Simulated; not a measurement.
# YRu2Si2, PBEsol: a self-consistent calculation at fixed positions

Program: an electronic-structure code (development build), plane waves with its own PAW datasets. The cell is a known structure type with other elements put in, at an estimated volume. It was generated, and needn't be a real material.

## Input

Lengths are in Å, energies in eV and positions fractional. Keys for the starting density, mixing and convergence are left out.

```yaml
crystal:
  lattice:
    - [0.0, 4.12718, 0.0]
    - [4.12718, 0.0, 0.0]
    - [2.06359, 2.06359, -4.695653]
  atoms:
    - { symbol: "Y", position: [0.0, 0.0, 0.0] }
    - { symbol: Ru, position: [0.75, 0.25, 0.5] }
    - { symbol: Ru, position: [0.25, 0.75, 0.5] }
    - { symbol: Si, position: [0.354, 0.354, 0.292] }
    - { symbol: Si, position: [0.646, 0.646, 0.708] }
kpoints:
  mp_grid: { grid: [5, 5, 4], shift: [0.5, 0.5, 0.0] }
magnetization:
  spin_polarized: false
scf:
  occupations: { method: gaussian, width: 0.1358 }
  lower_state_search: "off"
hamiltonian:
  pseudopotentials: { kind: paw }
  xc: pbesol
basis:
  ecutwfc: 420
```

## Result

- Free energy: -16675.4034 eV per cell, -3335.0807 eV per atom (its zero depends on the PAW datasets)
- Energy extrapolated to zero smearing: -16675.3941 eV per cell
- Valence electrons: 51
- k-points at the start of the run: 33
- Spin: not polarised

Electrons near each atom are the smooth valence density's integral over a sphere (radii in Å: Y 1.40, Ru 1.40, Si 1.40). The spheres may overlap, only waves up to 11 Å⁻¹ are summed, and the values aren't ionic charges.

| Atom | Electrons |
|---|---|
| Y 1 | 8.87 |
| Ru 2 | 15.75 |
| Ru 3 | 15.75 |
| Si 4 | 4.26 |
| Si 5 | 4.26 |

Long-wave Fourier components of the smooth valence density, as its integral over the cell times exp(-iG·r), in electrons:

| h k l | d, Å | Re | Im |
|---|---|---|---|
| 0 0 1 | 4.696 | -19.4 | 0.00 |
| 0 1 0 | 3.778 | 4.42 | 0.00 |
| 0 1 1 | 3.778 | 4.42 | 0.00 |
| 1 0 0 | 3.778 | 4.42 | 0.00 |
| 1 0 1 | 3.778 | 4.42 | 0.00 |
| 1 1 1 | 2.918 | -11.9 | 0.00 |
| 1 -1 0 | 2.918 | -11.9 | 0.00 |
| 0 1 2 | 2.494 | 5.16 | 0.00 |
| 0 1 -1 | 2.494 | 5.16 | 0.00 |
| 1 0 2 | 2.494 | 5.16 | 0.00 |
| 1 0 -1 | 2.494 | 5.16 | 0.00 |
| 1 1 0 | 2.479 | 19.5 | 0.00 |
| 1 1 2 | 2.479 | 19.5 | 0.00 |
| 1 -1 1 | 2.479 | 19.5 | 0.00 |

This state isn't known to be the ground state.
